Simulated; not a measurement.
# GeMn2Dy3O6, r2SCAN: a self-consistent calculation at fixed positions

Program: an electronic-structure code (development build), plane waves with its own PAW datasets. The cell is a known structure type with other elements put in, at an estimated volume. It was generated, and needn't be a real material.

## Input

Lengths are in Å, energies in eV and positions fractional. Keys for the starting density, mixing and convergence are left out.

```yaml
crystal:
  lattice:
    - [2.821695, 4.874648, 0.0]
    - [2.821695, -4.874648, 0.0]
    - [1.909861, 0.0, -5.551243]
  atoms:
    - { symbol: Ge, position: [0.0, 0.0, 0.0] }
    - { symbol: Mn, position: [0.6664, 0.3336, 0.0] }
    - { symbol: Mn, position: [0.3336, 0.6664, 0.0] }
    - { symbol: Dy, position: [0.5, 0.5, 0.5] }
    - { symbol: Dy, position: [0.8328, 0.1672, 0.5] }
    - { symbol: Dy, position: [0.1672, 0.8328, 0.5] }
    - { symbol: O, position: [0.6316, 0.943, 0.2094] }
    - { symbol: O, position: [0.057, 0.3684, 0.7906] }
    - { symbol: O, position: [0.3684, 0.057, 0.7906] }
    - { symbol: O, position: [0.943, 0.6316, 0.2094] }
    - { symbol: O, position: [0.7579, 0.7579, 0.8039] }
    - { symbol: O, position: [0.2421, 0.2421, 0.1961] }
kpoints:
  mp_grid: { grid: [4, 4, 3], shift: [0.5, 0.5, 0.0] }
magnetization:
  spin_polarized: false
scf:
  occupations: { method: fermi_dirac, width: 0.0501 }
  lower_state_search: standard
hamiltonian:
  pseudopotentials: { kind: paw }
  xc: r2scan
basis:
  ecutwfc: 500
```

## Result

- Free energy: -47366.6628 eV per cell, -3947.2219 eV per atom (its zero depends on the PAW datasets)
- Energy extrapolated to zero smearing: -47366.5199 eV per cell
- Valence electrons: 140
- k-points at the start of the run: 16
- Spin: not polarised

Electrons near each atom are the smooth valence density's integral over a sphere (radii in Å: Ge 1.40, Mn 1.40, Dy 1.40, O 0.95). The spheres may overlap, only waves up to 11 Å⁻¹ are summed, and the values aren't ionic charges.

| Atom | Electrons |
|---|---|
| Ge 1 | 13.28 |
| Mn 2 | 14.22 |
| Mn 3 | 14.22 |
| Dy 4 | 18.00 |
| Dy 5 | 18.01 |
| Dy 6 | 18.01 |
| O 7 | 5.69 |
| O 8 | 5.69 |
| O 9 | 5.69 |
| O 10 | 5.69 |
| O 11 | 5.68 |
| O 12 | 5.68 |

Long-wave Fourier components of the smooth valence density, as its integral over the cell times exp(-iG·r), in electrons:

| h k l | d, Å | Re | Im |
|---|---|---|---|
| 0 0 1 | 5.551 | -3.08 | 0.00 |
| 1 -1 0 | 4.875 | 1.45 | 0.00 |
| 0 1 0 | 4.681 | 2.08 | 0.00 |
| 1 0 0 | 4.681 | 2.08 | 0.00 |
| 0 1 1 | 4.221 | 0.97 | 0.00 |
| 1 0 1 | 4.221 | 0.97 | 0.00 |
| 1 -1 1 | 3.663 | 0.64 | 0.00 |
| 1 -1 -1 | 3.663 | 0.64 | 0.00 |
| 0 1 -1 | 3.162 | -1.11 | 0.00 |
| 1 0 -1 | 3.162 | -1.11 | 0.00 |
| 1 1 1 | 2.784 | -6.88 | 0.00 |
| 0 0 2 | 2.776 | 43.4 | 0.00 |
| 1 -2 0 | 2.776 | -10.3 | 0.00 |
| 2 -1 0 | 2.776 | -10.3 | 0.00 |

This state isn't known to be the ground state.
